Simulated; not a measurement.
# HfF6Rb2, PBE with spin-orbit coupling: a self-consistent calculation at fixed positions

Program: an electronic-structure code (development build), plane waves with its own PAW datasets. The cell is strained, with displaced atoms. It was generated, and needn't be a real material.

## Input

Lengths are in Å, energies in eV and positions fractional. Keys for the starting density, mixing and convergence are left out.

```yaml
crystal:
  lattice:
    - [5.82872, -0.069547, 0.100572]
    - [-2.974589, 5.311081, -0.015847]
    - [0.078946, 0.031215, 4.66384]
  atoms:
    - { symbol: Hf, position: [0.000385, 1.1e-05, 0.99255] }
    - { symbol: F, position: [0.163492, 0.828913, 0.206863] }
    - { symbol: F, position: [0.172585, 0.334272, 0.213818] }
    - { symbol: F, position: [0.657147, 0.826757, 0.2035] }
    - { symbol: F, position: [0.831512, 0.163872, 0.792443] }
    - { symbol: F, position: [0.327201, 0.157253, 0.7938] }
    - { symbol: F, position: [0.838084, 0.671722, 0.790752] }
    - { symbol: Rb, position: [0.334642, 0.672139, 0.689278] }
    - { symbol: Rb, position: [0.668905, 0.335024, 0.311895] }
kpoints:
  mp_grid: { grid: [4, 4, 4], shift: [0.0, 0.0, 0.0] }
magnetization:
  noncollinear: true
  spin_orbit: true
scf:
  occupations: { method: fermi_dirac }
hamiltonian:
  pseudopotentials: { kind: paw_fr }
  xc: pbe
basis:
  ecutwfc: 420
```

## Result

- Free energy: -27139.1946 eV per cell, -3015.4661 eV per atom (its zero depends on the PAW datasets)
- Energy extrapolated to zero smearing: -27139.1946 eV per cell
- Valence electrons: 86
- k-points at the start of the run: 36
- Spin: spinor wavefunctions, with every site's spin moment under 0.01 μB

Electrons near each atom are the smooth valence density's integral over a sphere (radii in Å: Hf 1.40, F 0.96, Rb 1.40). The spheres may overlap, only waves up to 11 Å⁻¹ are summed, and the values aren't ionic charges.

| Atom | Electrons |
|---|---|
| Hf 1 | 24.87 |
| F 2 | 6.75 |
| F 3 | 6.73 |
| F 4 | 6.77 |
| F 5 | 6.76 |
| F 6 | 6.81 |
| F 7 | 6.76 |
| Rb 8 | 7.48 |
| Rb 9 | 7.48 |

Long-wave Fourier components of the smooth valence density, as its integral over the cell times exp(-iG·r), in electrons:

| h k l | d, Å | Re | Im |
|---|---|---|---|
| 0 1 0 | 5.275 | 22.2 | 0.78 |
| 1 -1 0 | 5.151 | 21.6 | -0.16 |
| 1 0 0 | 5.049 | 21.7 | -0.43 |
| 0 0 1 | 4.662 | 26.6 | 0.94 |
| 0 1 1 | 3.517 | 24.2 | 2.39 |
| 1 -1 1 | 3.498 | 24.3 | 0.60 |
| 1 0 1 | 3.489 | 19.9 | 1.42 |
| 0 1 -1 | 3.469 | 20.8 | -1.60 |
| 1 -1 -1 | 3.416 | 19.9 | -0.75 |
| 1 0 -1 | 3.364 | 23.8 | -1.40 |
| 1 -2 0 | 3.042 | 14.8 | -0.04 |
| 1 1 0 | 2.979 | 14.6 | -0.42 |
| 2 -1 0 | 2.913 | 14.2 | -1.23 |
| 0 2 0 | 2.637 | -3.25 | -0.36 |

This state isn't known to be the ground state.
